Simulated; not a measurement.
# PrSi2, a composed functional: a self-consistent calculation at fixed positions

Program: an electronic-structure code (development build), plane waves with its own PAW datasets. The cell is a known structure type with other elements put in, at an estimated volume. It was generated, and needn't be a real material.

## Input

Lengths are in Å, energies in eV and positions fractional. Keys for the starting density, mixing and convergence are left out.

```yaml
crystal:
  lattice:
    - [1.92013698, 3.3257736, 0.0]
    - [-1.92013698, 3.3257736, 0.0]
    - [0.0, 0.0, 4.47055689]
  atoms:
    - { symbol: Pr, position: [0.0, 0.0, 0.0] }
    - { symbol: Si, position: [0.3333, 0.3334, 0.5] }
    - { symbol: Si, position: [0.6666, 0.6667, 0.5] }
kpoints:
  mp_grid: { grid: [5, 5, 4], shift: [0.0, 0.0, 0.0] }
magnetization:
  spin_polarized: false
scf:
  occupations: { method: fermi_dirac }
  lower_state_search: "off"
hamiltonian:
  pseudopotentials: { kind: paw }
  xc:
    exchange: { pbe: { weight: 1.0, kappa: 0.603, mu: 0.2365 } }
    correlation: lda
basis:
  ecutwfc: 420
```

## Result

- Free energy: -8314.4559 eV per cell, -2771.4853 eV per atom (its zero depends on the PAW datasets)
- Energy extrapolated to zero smearing: -8314.2785 eV per cell
- Valence electrons: 21
- k-points at the start of the run: 27
- Spin: not polarised

Electrons near each atom are the smooth valence density's integral over a sphere (radii in Å: Pr 1.40, Si 1.40). The spheres may overlap, only waves up to 11 Å⁻¹ are summed, and the values aren't ionic charges.

| Atom | Electrons |
|---|---|
| Pr 1 | 10.54 |
| Si 2 | 3.95 |
| Si 3 | 3.95 |

Long-wave Fourier components of the smooth valence density, as the integral over the cell of the density times exp(-iG·r), in electrons:

| h k l | d, Å | Re | Im |
|---|---|---|---|
| 0 0 1 | 4.471 | 3.98 | 0.00 |
| 1 0 0 | 3.326 | 4.94 | 0.00 |
| 0 1 0 | 3.326 | 4.94 | 0.00 |
| 1 1 0 | 3.326 | 4.94 | 0.00 |
| 0 1 1 | 2.668 | 5.45 | 0.00 |
| 0 1 -1 | 2.668 | 5.45 | 0.00 |
| 1 0 1 | 2.668 | 5.45 | 0.00 |
| 1 0 -1 | 2.668 | 5.45 | 0.00 |
| 1 1 1 | 2.668 | 5.45 | 0.00 |
| 1 1 -1 | 2.668 | 5.45 | 0.00 |
| 0 0 2 | 2.235 | 3.76 | 0.00 |
| 1 -1 0 | 1.920 | 2.08 | 0.00 |
| 2 1 0 | 1.920 | 2.08 | 0.00 |
| 1 2 0 | 1.920 | 2.08 | 0.00 |

This state isn't known to be the ground state. Spin polarisation was switched off, and a magnetic state may lie much lower.
